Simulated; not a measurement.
# NaRhRb2Bi6, PBE: a self-consistent calculation at fixed positions

Program: an electronic-structure code (development build), plane waves with its own PAW datasets. The cell is a known structure type with other elements put in, at an estimated volume. It was generated, and needn't be a real material.

## Input

Lengths are in Å, energies in eV and positions fractional. Keys for the starting density, mixing and convergence are left out.

```yaml
crystal:
  lattice:
    - [0.0, 5.134814, 5.134814]
    - [5.134814, 0.0, 5.134814]
    - [5.134814, 5.134814, 0.0]
  atoms:
    - { symbol: Na, position: [0.5, 0.5, 0.5] }
    - { symbol: Rh, position: [0.0, 0.0, 0.0], spin: 1.0 }
    - { symbol: Rb, position: [0.25, 0.25, 0.25] }
    - { symbol: Rb, position: [0.75, 0.75, 0.75] }
    - { symbol: Bi, position: [0.766, 0.234, 0.234] }
    - { symbol: Bi, position: [0.234, 0.766, 0.234] }
    - { symbol: Bi, position: [0.234, 0.766, 0.766] }
    - { symbol: Bi, position: [0.766, 0.234, 0.766] }
    - { symbol: Bi, position: [0.234, 0.234, 0.766] }
    - { symbol: Bi, position: [0.766, 0.766, 0.234] }
kpoints:
  mp_grid: { grid: [3, 3, 3], shift: [0.0, 0.0, 0.0] }
magnetization:
  spin_polarized: true
scf:
  occupations: { method: cold, width: 0.1532 }
hamiltonian:
  pseudopotentials: { kind: paw }
  xc: pbe
basis:
  ecutwfc: 420
```

## Result

- Free energy: -88798.2019 eV per cell, -8879.8202 eV per atom (its zero depends on the PAW datasets)
- Energy extrapolated to zero smearing: -88798.2004 eV per cell
- Valence electrons: 134
- k-points at the start of the run: 4
- Spin: collinear, with every site's spin moment under 0.01 μB

Electrons near each atom are the smooth valence density's integral over a sphere (radii in Å: Na 1.40, Rh 1.40, Rb 1.40, Bi 1.40). The spheres may overlap, only waves up to 11 Å⁻¹ are summed, and the values aren't ionic charges.

| Atom | Electrons |
|---|---|
| Na 1 | 8.77 |
| Rh 2 | 17.53 |
| Rb 3 | 7.53 |
| Rb 4 | 7.53 |
| Bi 5 | 13.02 |
| Bi 6 | 13.02 |
| Bi 7 | 13.02 |
| Bi 8 | 13.02 |
| Bi 9 | 13.02 |
| Bi 10 | 13.02 |

Long-wave Fourier components of the smooth valence density, as its integral over the cell times exp(-iG·r), in electrons:

| h k l | d, Å | Re | Im |
|---|---|---|---|
| 0 0 1 | 5.929 | 14.3 | 0.00 |
| 0 1 0 | 5.929 | 14.3 | 0.00 |
| 1 0 0 | 5.929 | 14.3 | 0.00 |
| 1 1 1 | 5.929 | 14.3 | 0.00 |
| 0 1 1 | 5.135 | 33.0 | 0.00 |
| 1 0 1 | 5.135 | 33.0 | 0.00 |
| 1 1 0 | 5.135 | 33.0 | 0.00 |
| 0 1 -1 | 3.631 | 11.6 | 0.00 |
| 1 0 -1 | 3.631 | 11.6 | 0.00 |
| 1 1 2 | 3.631 | 11.6 | 0.00 |
| 1 2 1 | 3.631 | 11.6 | 0.00 |
| 1 -1 0 | 3.631 | 11.6 | 0.00 |
| 2 1 1 | 3.631 | 11.6 | 0.00 |
| 0 1 2 | 3.096 | 2.89 | 0.00 |

This state isn't known to be the ground state.
